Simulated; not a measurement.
# Pt8Dy4, PBE: a self-consistent calculation at fixed positions

Program: an electronic-structure code (development build), plane waves with its own PAW datasets. The cell matches entry 2310275 of the Crystallography Open Database, at 1.042 times its volume per atom.

## Input

Lengths are in Å, energies in eV and positions fractional. Keys for the starting density, mixing and convergence are left out.

```yaml
crystal:
  lattice:
    - [3.85041603, 3.85041603, 7.70083206]
    - [-3.85041603, 3.85041603, 0.0]
    - [3.85041603, 3.85041603, 0.0]
  atoms:
    - { symbol: Pt, position: [0.125, 0.5, 0.625], spin: 0.0 }
    - { symbol: Pt, position: [0.625, 0.0, 0.625], spin: 0.0 }
    - { symbol: Pt, position: [0.375, 0.75, 0.625], spin: 0.0 }
    - { symbol: Pt, position: [0.875, 0.25, 0.625], spin: 0.0 }
    - { symbol: Pt, position: [0.125, 0.5, 0.125], spin: 0.0 }
    - { symbol: Pt, position: [0.625, 0.0, 0.125], spin: 0.0 }
    - { symbol: Pt, position: [0.375, 0.25, 0.625], spin: 0.0 }
    - { symbol: Pt, position: [0.875, 0.75, 0.625], spin: 0.0 }
    - { symbol: Dy, position: [0.0, 0.0, 0.0], spin: 5.0 }
    - { symbol: Dy, position: [0.5, 0.5, 0.0], spin: -5.0 }
    - { symbol: Dy, position: [0.25, 0.0, 0.25], spin: 5.0 }
    - { symbol: Dy, position: [0.75, 0.5, 0.25], spin: -5.0 }
kpoints:
  mp_grid: { grid: [3, 4, 4], shift: [0.0, 0.0, 0.5] }
magnetization:
  spin_polarized: true
scf:
  occupations: { method: fermi_dirac }
hamiltonian:
  pseudopotentials: { kind: paw }
  xc: pbe
basis:
  ecutwfc: 420
```

## Result

- Free energy: -142618.7774 eV per cell, -11884.8981 eV per atom (its zero depends on the PAW datasets)
- Energy extrapolated to zero smearing: -142618.4013 eV per cell
- Valence electrons: 224
- k-points at the start of the run: 18
- Spin: collinear

Electrons near each atom are the smooth valence density's integral over a sphere (radii in Å: Pt 1.40, Dy 1.40). The spheres may overlap, only waves up to 11 Å⁻¹ are summed, and the values aren't ionic charges. The spin moments are the program's own, from other spheres that don't overlap.

| Atom | Electrons | Spin moment, μB |
|---|---|---|
| Pt 1 | 17.08 | 0.00 |
| Pt 2 | 17.08 | 0.00 |
| Pt 3 | 17.09 | 0.00 |
| Pt 4 | 17.09 | 0.00 |
| Pt 5 | 17.08 | 0.00 |
| Pt 6 | 17.08 | 0.00 |
| Pt 7 | 17.09 | 0.00 |
| Pt 8 | 17.09 | 0.00 |
| Dy 9 | 17.83 | 4.66 |
| Dy 10 | 17.83 | -4.66 |
| Dy 11 | 17.83 | 4.66 |
| Dy 12 | 17.83 | -4.66 |

Long-wave Fourier components of the smooth valence density, as its integral over the cell times exp(-iG·r), in electrons:

| h k l | d, Å | Re | Im |
|---|---|---|---|
| 1 1 0 | 4.446 | -8.73 | 8.73 |
| 1 -1 0 | 4.446 | -8.73 | 8.73 |
| 2 0 1 | 4.446 | -8.73 | -8.73 |
| 0 0 1 | 4.446 | -8.73 | 8.73 |
| 0 2 0 | 2.723 | 46.5 | 0.00 |
| 3 1 1 | 2.723 | 46.5 | 0.00 |
| 3 -1 1 | 2.723 | 46.5 | 0.00 |
| 1 -1 -1 | 2.723 | 46.5 | 0.00 |
| 2 0 2 | 2.723 | 46.6 | 0.00 |
| 1 1 -1 | 2.723 | 46.5 | 0.00 |
| 0 2 1 | 2.322 | 43.2 | -43.2 |
| 2 2 1 | 2.322 | 43.2 | 43.2 |
| 2 -2 1 | 2.322 | 43.2 | 43.2 |
| 0 2 -1 | 2.322 | 43.2 | 43.2 |

This state isn't known to be the ground state. An open f shell has many self-consistent states, and a run often ends in a higher one.
